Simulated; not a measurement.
# N8Si6, r2SCAN: a self-consistent calculation at fixed positions

Program: an electronic-structure code (development build), plane waves with its own PAW datasets. The cell matches entry 1001244 of the Crystallography Open Database, at 1.014 times its volume per atom.

## Input

Lengths are in Å, energies in eV and positions fractional. Keys for the starting density, mixing and convergence are left out.

```yaml
crystal:
  lattice:
    - [7.638062, 0.0, 0.0]
    - [-3.819031, 6.61475381, 0.0]
    - [0.0, 0.0, 2.92046502]
  atoms:
    - { symbol: "N", position: [0.3333, 0.6667, 0.25] }
    - { symbol: "N", position: [0.6666, 0.3333, 0.75] }
    - { symbol: "N", position: [0.3337, 0.0323, 0.25] }
    - { symbol: "N", position: [0.3014, 0.3337, 0.75] }
    - { symbol: "N", position: [0.9677, 0.3014, 0.25] }
    - { symbol: "N", position: [0.6663, 0.9677, 0.75] }
    - { symbol: "N", position: [0.6986, 0.6663, 0.25] }
    - { symbol: "N", position: [0.0323, 0.6986, 0.75] }
    - { symbol: Si, position: [0.1773, 0.7677, 0.25] }
    - { symbol: Si, position: [0.4096, 0.1773, 0.75] }
    - { symbol: Si, position: [0.2323, 0.4096, 0.25] }
    - { symbol: Si, position: [0.8227, 0.2323, 0.75] }
    - { symbol: Si, position: [0.5904, 0.8227, 0.25] }
    - { symbol: Si, position: [0.7677, 0.5904, 0.75] }
kpoints:
  mp_grid: { grid: [3, 3, 6], shift: [0.0, 0.0, 0.0] }
magnetization:
  spin_polarized: false
scf:
  occupations: { method: fermi_dirac }
  lower_state_search: "off"
hamiltonian:
  pseudopotentials: { kind: paw }
  xc: r2scan
basis:
  ecutwfc: 500
```

## Result

- Free energy: -6930.7542 eV per cell, -495.0539 eV per atom (its zero depends on the PAW datasets)
- Energy extrapolated to zero smearing: -6930.7542 eV per cell
- Valence electrons: 64
- k-points at the start of the run: 20
- Spin: not polarised

Electrons near each atom are the smooth valence density's integral over a sphere (radii in Å: N 1.02, Si 1.40). The spheres may overlap, only waves up to 11 Å⁻¹ are summed, and the values aren't ionic charges.

| Atom | Electrons |
|---|---|
| N 1 | 5.44 |
| N 2 | 5.44 |
| N 3 | 5.35 |
| N 4 | 5.35 |
| N 5 | 5.35 |
| N 6 | 5.35 |
| N 7 | 5.35 |
| N 8 | 5.35 |
| Si 9 | 5.58 |
| Si 10 | 5.58 |
| Si 11 | 5.57 |
| Si 12 | 5.57 |
| Si 13 | 5.57 |
| Si 14 | 5.57 |

Long-wave Fourier components of the smooth valence density, as its integral over the cell times exp(-iG·r), in electrons:

| h k l | d, Å | Re | Im |
|---|---|---|---|
| 1 0 0 | 6.615 | -4.88 | 0.00 |
| 1 -1 0 | 6.615 | -4.88 | 0.00 |
| 0 1 0 | 6.615 | -4.87 | 0.00 |
| 2 -1 0 | 3.819 | -5.25 | 0.01 |
| 1 1 0 | 3.819 | -5.25 | 0.00 |
| 1 -2 0 | 3.819 | -5.25 | 0.00 |
| 2 0 0 | 3.307 | -9.41 | 0.00 |
| 2 -2 0 | 3.307 | -9.41 | 0.00 |
| 0 2 0 | 3.307 | -9.41 | 0.00 |
| 1 0 1 | 2.672 | -5.51 | 0.00 |
| 1 0 -1 | 2.672 | 5.51 | 0.00 |
| 1 -1 1 | 2.672 | 5.51 | 0.00 |
| 1 -1 -1 | 2.672 | -5.51 | 0.00 |
| 0 1 1 | 2.672 | 5.51 | 0.00 |

This state isn't known to be the ground state.
